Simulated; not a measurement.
# Li2B2H8, a composed functional: a self-consistent calculation at fixed positions

Program: an electronic-structure code (development build), plane waves with its own PAW datasets. The cell is strained, with displaced atoms. It was generated, and needn't be a real material.

## Input

Lengths are in Å, energies in eV and positions fractional. Keys for the starting density, mixing and convergence are left out.

```yaml
crystal:
  lattice:
    - [2.121855, 3.641857, 0.018716]
    - [-2.123414, 3.642757, -0.009615]
    - [0.046119, 0.008554, 6.877554]
  atoms:
    - { symbol: Li, position: [0.338528, 0.324499, 0.996452] }
    - { symbol: Li, position: [0.651363, 0.676431, 0.497] }
    - { symbol: B, position: [0.330192, 0.37705, 0.561412] }
    - { symbol: B, position: [0.673428, 0.688836, 0.068437] }
    - { symbol: H, position: [0.321915, 0.348765, 0.406084] }
    - { symbol: H, position: [0.660083, 0.663264, 0.928877] }
    - { symbol: H, position: [0.240896, 0.161514, 0.623948] }
    - { symbol: H, position: [0.760622, 0.435475, 0.140068] }
    - { symbol: H, position: [0.583967, 0.197175, 0.630956] }
    - { symbol: H, position: [0.828485, 0.77978, 0.131537] }
    - { symbol: H, position: [0.191286, 0.599416, 0.633004] }
    - { symbol: H, position: [0.40088, 0.799722, 0.127497] }
kpoints:
  mp_grid: { grid: [5, 5, 3], shift: [0.0, 0.0, 0.0] }
magnetization:
  spin_polarized: false
scf:
  occupations: { method: tetrahedron }
  lower_state_search: "off"
hamiltonian:
  pseudopotentials: { kind: paw }
  xc: { exchange: { rpw86: 0.89, rpbe: 0.11 }, correlation: pbesol }
basis:
  ecutwfc: 420
```

## Result

- Free energy: -860.3233 eV per cell, -71.6936 eV per atom (its zero depends on the PAW datasets)
- Valence electrons: 20
- k-points at the start of the run: 38
- Spin: not polarised

Electrons near each atom are the smooth valence density's integral over a sphere (radii in Å: Li 1.40, B 1.15, H 0.66). The spheres may overlap, only waves up to 11 Å⁻¹ are summed, and the values aren't ionic charges.

| Atom | Electrons |
|---|---|
| Li 1 | 2.37 |
| Li 2 | 2.42 |
| B 3 | 4.29 |
| B 4 | 4.54 |
| H 5 | 0.89 |
| H 6 | 0.99 |
| H 7 | 0.78 |
| H 8 | 0.90 |
| H 9 | 0.89 |
| H 10 | 0.95 |
| H 11 | 1.01 |
| H 12 | 0.89 |

Long-wave Fourier components of the smooth valence density, as its integral over the cell times exp(-iG·r), in electrons:

| h k l | d, Å | Re | Im |
|---|---|---|---|
| 0 0 1 | 6.877 | -0.02 | -0.28 |
| 0 1 0 | 3.668 | -5.08 | 0.74 |
| 1 0 0 | 3.667 | -5.34 | -0.14 |
| 1 1 0 | 3.642 | -4.81 | 0.32 |
| 0 0 2 | 3.438 | 6.82 | -5.98 |
| 1 0 1 | 3.253 | 2.23 | 2.22 |
| 0 1 -1 | 3.251 | -1.63 | 1.76 |
| 0 1 1 | 3.223 | 2.36 | 1.94 |
| 1 1 1 | 3.222 | -2.66 | -1.77 |
| 1 0 -1 | 3.219 | -1.97 | 2.29 |
| 1 1 -1 | 3.215 | 1.38 | -2.26 |
| 1 0 2 | 2.525 | -2.80 | 0.57 |
| 0 1 -2 | 2.522 | -3.08 | -0.26 |
| 1 1 2 | 2.503 | -2.55 | 0.52 |

This state isn't known to be the ground state.
